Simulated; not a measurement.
# Y3Rb3S6, a composed functional: a self-consistent calculation at fixed positions

Program: an electronic-structure code (development build), plane waves with its own PAW datasets. The cell is a slab in vacuum. It was generated, and needn't be a real material.

## Input

Lengths are in Å, energies in eV and positions fractional. Keys for the starting density, mixing and convergence are left out.

```yaml
crystal:
  lattice:
    - [4.059981, 0.0, 0.0]
    - [2.423589, -7.644214, 0.0]
    - [0.0, 0.0, 26.54439699]
  atoms:
    - { symbol: "Y", position: [0.738857, 0.55397, 0.38372832] }
    - { symbol: "Y", position: [0.229513, 0.630788, 0.51148848] }
    - { symbol: "Y", position: [0.731044, 0.727989, 0.64152939] }
    - { symbol: Rb, position: [0.075107, 0.030076, 0.32021824] }
    - { symbol: Rb, position: [0.492077, 0.101475, 0.4396835] }
    - { symbol: Rb, position: [0.974413, 0.188276, 0.57204012] }
    - { symbol: S, position: [0.190701, 0.78549, 0.4155563] }
    - { symbol: S, position: [0.65132, 0.855732, 0.54783921] }
    - { symbol: S, position: [0.194981, 0.936135, 0.67978176] }
    - { symbol: S, position: [0.392267, 0.334445, 0.34321266] }
    - { symbol: S, position: [0.919208, 0.403813, 0.47708877] }
    - { symbol: S, position: [0.341823, 0.511295, 0.60516726] }
kpoints:
  mp_grid: { grid: [5, 3, 1], shift: [0.0, 0.0, 0.0] }
magnetization:
  spin_polarized: false
scf:
  occupations: { method: fermi_dirac }
  lower_state_search: "off"
hamiltonian:
  pseudopotentials: { kind: paw }
  xc: { exchange: { rpw86: 0.55, rpbe: 0.45 }, correlation: vwn5 }
efield:
  axis: 3
  dipole_correction: true
basis:
  ecutwfc: 420
```

## Result

- Free energy: -27341.7122 eV per cell, -2278.4760 eV per atom (its zero depends on the PAW datasets)
- Energy extrapolated to zero smearing: -27341.6492 eV per cell
- Valence electrons: 96
- k-points at the start of the run: 8
- Spin: not polarised

Electrons near each atom are the smooth valence density's integral over a sphere (radii in Å: Y 1.40, Rb 1.40, S 1.32). The spheres may overlap, only waves up to 11 Å⁻¹ are summed, and the values aren't ionic charges.

| Atom | Electrons |
|---|---|
| Y 1 | 8.79 |
| Y 2 | 8.83 |
| Y 3 | 8.82 |
| Rb 4 | 7.48 |
| Rb 5 | 7.52 |
| Rb 6 | 7.50 |
| S 7 | 5.47 |
| S 8 | 5.46 |
| S 9 | 5.27 |
| S 10 | 5.37 |
| S 11 | 5.48 |
| S 12 | 5.45 |

Long-wave Fourier components of the smooth valence density, as its integral over the cell times exp(-iG·r), in electrons:

| h k l | d, Å | Re | Im |
|---|---|---|---|
| 0 0 1 | 26.544 | -73.0 | -3.39 |
| 0 0 2 | 13.272 | 24.0 | 3.08 |
| 0 0 3 | 8.848 | 12.2 | 0.27 |
| 0 1 0 | 7.644 | -2.97 | 10.3 |
| 0 1 1 | 7.346 | -4.61 | -6.42 |
| 0 1 -1 | 7.346 | 16.6 | -9.32 |
| 0 0 4 | 6.636 | -16.9 | -2.80 |
| 0 1 2 | 6.624 | 0.78 | 0.15 |
| 0 1 -2 | 6.624 | -19.8 | 4.42 |
| 0 1 3 | 5.785 | 5.45 | 4.19 |
| 0 1 -3 | 5.785 | 5.63 | 1.20 |
| 0 0 5 | 5.309 | 2.98 | 2.31 |
| 0 1 4 | 5.011 | -5.04 | -3.44 |
| 0 1 -4 | 5.011 | 12.6 | -4.31 |

This state isn't known to be the ground state.
